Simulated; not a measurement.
# B2Co2Tb, PBE: a self-consistent calculation at fixed positions

Program: an electronic-structure code (development build), plane waves with its own PAW datasets. The cell is a known structure type with other elements put in, then strained and with its atoms displaced. It was generated, and needn't be a real material.

## Input

Lengths are in Å, energies in eV and positions fractional. Keys for the starting density, mixing and convergence are left out.

```yaml
crystal:
  lattice:
    - [0.069963, 3.494405, -0.008699]
    - [3.599543, 0.069963, 0.024333]
    - [1.804255, 1.793086, -4.582865]
  atoms:
    - { symbol: B, position: [0.380303, 0.344534, 0.258191] }
    - { symbol: B, position: [0.61883, 0.681578, 0.755641] }
    - { symbol: Co, position: [0.764189, 0.21503, 0.506246] }
    - { symbol: Co, position: [0.214643, 0.758238, 0.505518] }
    - { symbol: Tb, position: [0.990988, 0.054502, 0.989138] }
kpoints:
  mp_grid: { grid: [6, 5, 4], shift: [0.0, 0.5, 0.0] }
magnetization:
  spin_polarized: false
scf:
  occupations: { method: fermi_dirac }
  lower_state_search: "off"
hamiltonian:
  pseudopotentials: { kind: paw }
  xc: pbe
basis:
  ecutwfc: 420
```

## Result

- Free energy: -20504.2777 eV per cell, -4100.8555 eV per atom (its zero depends on the PAW datasets)
- Energy extrapolated to zero smearing: -20503.8723 eV per cell
- Valence electrons: 59
- k-points at the start of the run: 62
- Spin: not polarised

Electrons near each atom are the smooth valence density's integral over a sphere (radii in Å: B 1.15, Co 1.39, Tb 1.40). The spheres may overlap, only waves up to 11 Å⁻¹ are summed, and the values aren't ionic charges.

| Atom | Electrons |
|---|---|
| B 1 | 2.89 |
| B 2 | 3.02 |
| Co 3 | 17.46 |
| Co 4 | 17.36 |
| Tb 5 | 17.06 |

Long-wave Fourier components of the smooth valence density, as its integral over the cell times exp(-iG·r), in electrons:

| h k l | d, Å | Re | Im |
|---|---|---|---|
| 0 0 1 | 4.590 | -14.7 | 2.13 |
| 0 1 0 | 3.365 | 14.0 | -3.83 |
| 0 1 1 | 3.334 | 5.76 | -3.25 |
| 1 0 1 | 3.270 | 6.05 | 1.52 |
| 1 0 0 | 3.259 | 14.2 | 0.99 |
| 1 1 1 | 2.557 | -11.0 | -5.07 |
| 1 -1 0 | 2.458 | -10.7 | 4.31 |
| 0 1 -1 | 2.347 | 7.00 | -4.13 |
| 0 1 2 | 2.315 | 12.6 | -1.99 |
| 1 0 2 | 2.308 | 13.6 | 1.62 |
| 1 0 -1 | 2.296 | 6.89 | -0.40 |
| 0 0 2 | 2.295 | 28.5 | -0.22 |
| 1 1 0 | 2.239 | 28.7 | 0.71 |
| 1 1 2 | 2.228 | 29.8 | 0.26 |

This state isn't known to be the ground state.
